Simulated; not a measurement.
# Ta2Sb2, PBE with spin-orbit coupling: a self-consistent calculation at fixed positions

Program: an electronic-structure code (development build), plane waves with its own PAW datasets. The cell is a known structure type with other elements put in, at an estimated volume. It was generated, and needn't be a real material.

## Input

Lengths are in Å, energies in eV and positions fractional. Keys for the starting density, mixing and convergence are left out.

```yaml
crystal:
  lattice:
    - [2.122373, 3.676054, 0.0]
    - [-2.122373, 3.676054, 0.0]
    - [0.0, 0.0, 5.363435]
  atoms:
    - { symbol: Ta, position: [0.0, 0.0, 0.0] }
    - { symbol: Ta, position: [0.0, 0.0, 0.5] }
    - { symbol: Sb, position: [0.33333, 0.33334, 0.25] }
    - { symbol: Sb, position: [0.66666, 0.66667, 0.75] }
kpoints:
  mp_grid: { grid: [5, 5, 4], shift: [0.0, 0.0, 0.0] }
magnetization:
  noncollinear: true
  spin_orbit: true
scf:
  occupations: { method: fermi_dirac }
hamiltonian:
  pseudopotentials: { kind: paw_fr }
  xc: pbe
basis:
  ecutwfc: 420
```

## Result

- Free energy: -32881.8649 eV per cell, -8220.4662 eV per atom (its zero depends on the PAW datasets)
- Energy extrapolated to zero smearing: -32881.7885 eV per cell
- Valence electrons: 56
- k-points at the start of the run: 15
- Spin: spinor wavefunctions, with every site's spin moment under 0.01 μB

Electrons near each atom are the smooth valence density's integral over a sphere (radii in Å: Ta 1.40, Sb 1.40). The spheres may overlap, only waves up to 11 Å⁻¹ are summed, and the values aren't ionic charges.

| Atom | Electrons |
|---|---|
| Ta 1 | 11.47 |
| Ta 2 | 11.47 |
| Sb 3 | 13.48 |
| Sb 4 | 13.48 |

Long-wave Fourier components of the smooth valence density, as its integral over the cell times exp(-iG·r), in electrons:

| h k l | d, Å | Re | Im |
|---|---|---|---|
| 0 1 0 | 3.676 | 5.91 | 0.00 |
| 1 0 0 | 3.676 | 5.91 | 0.00 |
| 1 1 0 | 3.676 | 5.91 | 0.00 |
| 0 1 1 | 3.032 | -15.5 | 0.00 |
| 0 1 -1 | 3.032 | 15.5 | 0.00 |
| 1 0 1 | 3.032 | -15.5 | 0.00 |
| 1 0 -1 | 3.032 | 15.5 | 0.00 |
| 1 1 1 | 3.032 | 15.5 | 0.00 |
| 1 1 -1 | 3.032 | -15.5 | 0.00 |
| 0 0 2 | 2.682 | -5.08 | 0.00 |
| 0 1 2 | 2.167 | 14.3 | 0.00 |
| 0 1 -2 | 2.167 | 14.3 | 0.00 |
| 1 0 2 | 2.167 | 14.3 | 0.00 |
| 1 0 -2 | 2.167 | 14.3 | 0.00 |

This state isn't known to be the ground state.
